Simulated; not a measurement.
# Eu2As2Mn2F2, PBE: a self-consistent calculation at fixed positions

Program: an electronic-structure code (development build), plane waves with its own PAW datasets. The cell is a slab in vacuum. It was generated, and needn't be a real material.

## Input

Lengths are in Å, energies in eV and positions fractional. Keys for the starting density, mixing and convergence are left out.

```yaml
crystal:
  lattice:
    - [8.738054, 0.0, 0.0]
    - [-0.047969, 5.860691, 0.0]
    - [0.0, 0.0, 18.51854824]
  atoms:
    - { symbol: Eu, position: [0.339601, 0.875983, 0.53591833], spin: 7.0 }
    - { symbol: Eu, position: [0.646786, 0.364445, 0.54100074], spin: -7.0 }
    - { symbol: As, position: [0.160026, 0.364516, 0.53976768] }
    - { symbol: As, position: [0.819868, 0.863818, 0.53792517] }
    - { symbol: Mn, position: [0.99355, 0.129297, 0.45899926], spin: 4.5 }
    - { symbol: Mn, position: [0.000826, 0.607597, 0.46503503], spin: -4.5 }
    - { symbol: F, position: [0.501036, 0.618599, 0.46001847] }
    - { symbol: F, position: [0.492856, 0.130924, 0.46296507] }
kpoints:
  mp_grid: { grid: [2, 3, 1], shift: [0.0, 0.0, 0.0] }
magnetization:
  spin_polarized: true
scf:
  occupations: { method: fermi_dirac }
hamiltonian:
  pseudopotentials: { kind: paw }
  xc: pbe
efield:
  axis: 3
  dipole_correction: true
basis:
  ecutwfc: 420
```

## Result

- Free energy: -36660.7608 eV per cell, -4582.5951 eV per atom (its zero depends on the PAW datasets)
- Energy extrapolated to zero smearing: -36660.6486 eV per cell
- Valence electrons: 108
- k-points at the start of the run: 4
- Spin: collinear
- Total spin moment of the cell: about 0.1 μB

Electrons near each atom are the smooth valence density's integral over a sphere (radii in Å: Eu 1.40, As 1.40, Mn 1.40, F 0.96). The spheres may overlap, only waves up to 11 Å⁻¹ are summed, and the values aren't ionic charges. The spin moments are the program's own, from other spheres that don't overlap.

| Atom | Electrons | Spin moment, μB |
|---|---|---|
| Eu 1 | 14.69 | 6.58 |
| Eu 2 | 14.70 | -6.56 |
| As 3 | 13.99 | -0.01 |
| As 4 | 13.90 | 0.03 |
| Mn 5 | 13.95 | 3.83 |
| Mn 6 | 14.01 | -3.70 |
| F 7 | 6.64 | 0.00 |
| F 8 | 6.65 | 0.00 |

Long-wave Fourier components of the smooth valence density, as its integral over the cell times exp(-iG·r), in electrons:

| h k l | d, Å | Re | Im |
|---|---|---|---|
| 0 0 1 | 18.518 | -103 | 4.66 |
| 0 0 2 | 9.259 | 90.7 | -8.33 |
| 1 0 0 | 8.738 | 10.7 | 0.37 |
| 1 0 1 | 7.902 | -10.5 | -4.09 |
| 1 0 -1 | 7.902 | -10.1 | 3.51 |
| 1 0 2 | 6.355 | 9.52 | 7.18 |
| 1 0 -2 | 6.355 | 8.77 | -7.02 |
| 0 0 3 | 6.173 | -72.1 | 10.5 |
| 0 1 0 | 5.861 | -0.95 | -2.34 |
| 0 1 1 | 5.588 | 0.82 | 2.00 |
| 0 1 -1 | 5.588 | 0.95 | 2.19 |
| 1 0 3 | 5.042 | -7.91 | -9.31 |
| 1 0 -3 | 5.042 | -7.03 | 9.76 |
| 0 1 2 | 4.952 | -0.55 | -1.30 |

A later search on this cell and these settings reached a state 2.0 meV per atom lower, so the state above isn't the ground state.
